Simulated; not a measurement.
# Nd2Ni4, PBEsol: a self-consistent calculation at fixed positions

Program: an electronic-structure code (development build), plane waves with its own PAW datasets. The cell matches entry 1522930 of the Crystallography Open Database, at 1.046 times its volume per atom.

## Input

Lengths are in Å, energies in eV and positions fractional. Keys for the starting density, mixing and convergence are left out.

```yaml
crystal:
  lattice:
    - [0.0, 3.68698085, 3.68698085]
    - [3.68698085, 0.0, 3.68698085]
    - [3.68698085, 3.68698085, 0.0]
  atoms:
    - { symbol: Nd, position: [0.0, 0.0, 0.0] }
    - { symbol: Nd, position: [0.25, 0.25, 0.25] }
    - { symbol: Ni, position: [0.625, 0.625, 0.625] }
    - { symbol: Ni, position: [0.125, 0.625, 0.625] }
    - { symbol: Ni, position: [0.625, 0.625, 0.125] }
    - { symbol: Ni, position: [0.625, 0.125, 0.625] }
kpoints:
  mp_grid: { grid: [4, 4, 4], shift: [0.0, 0.0, 0.0] }
magnetization:
  spin_polarized: false
scf:
  occupations: { method: fermi_dirac }
  lower_state_search: "off"
hamiltonian:
  pseudopotentials: { kind: paw }
  xc: pbesol
basis:
  ecutwfc: 420
```

## Result

- Free energy: -37690.6193 eV per cell, -6281.7699 eV per atom (its zero depends on the PAW datasets)
- Energy extrapolated to zero smearing: -37690.0689 eV per cell
- Valence electrons: 100
- k-points at the start of the run: 8
- Spin: not polarised

Electrons near each atom are the smooth valence density's integral over a sphere (radii in Å: Nd 1.40, Ni 1.38). The spheres may overlap, only waves up to 11 Å⁻¹ are summed, and the values aren't ionic charges.

| Atom | Electrons |
|---|---|
| Nd 1 | 11.71 |
| Nd 2 | 11.71 |
| Ni 3 | 17.58 |
| Ni 4 | 17.58 |
| Ni 5 | 17.58 |
| Ni 6 | 17.58 |

Long-wave Fourier components of the smooth valence density, as its integral over the cell times exp(-iG·r), in electrons:

| h k l | d, Å | Re | Im |
|---|---|---|---|
| 0 0 1 | 4.257 | -12.7 | 12.7 |
| 0 1 0 | 4.257 | -12.7 | 12.7 |
| 1 0 0 | 4.257 | -12.7 | 12.7 |
| 1 1 1 | 4.257 | -12.7 | -12.7 |
| 0 1 -1 | 2.607 | 10.6 | 0.00 |
| 1 0 -1 | 2.607 | 10.6 | 0.00 |
| 1 1 2 | 2.607 | 10.6 | 0.00 |
| 1 2 1 | 2.607 | 10.6 | 0.00 |
| 1 -1 0 | 2.607 | 10.6 | 0.00 |
| 2 1 1 | 2.607 | 10.6 | 0.00 |
| 0 1 2 | 2.223 | 20.0 | 20.0 |
| 0 2 1 | 2.223 | 20.0 | 20.0 |
| 1 0 2 | 2.223 | 20.0 | 20.0 |
| 1 2 2 | 2.223 | 20.0 | -20.0 |

This state isn't known to be the ground state.
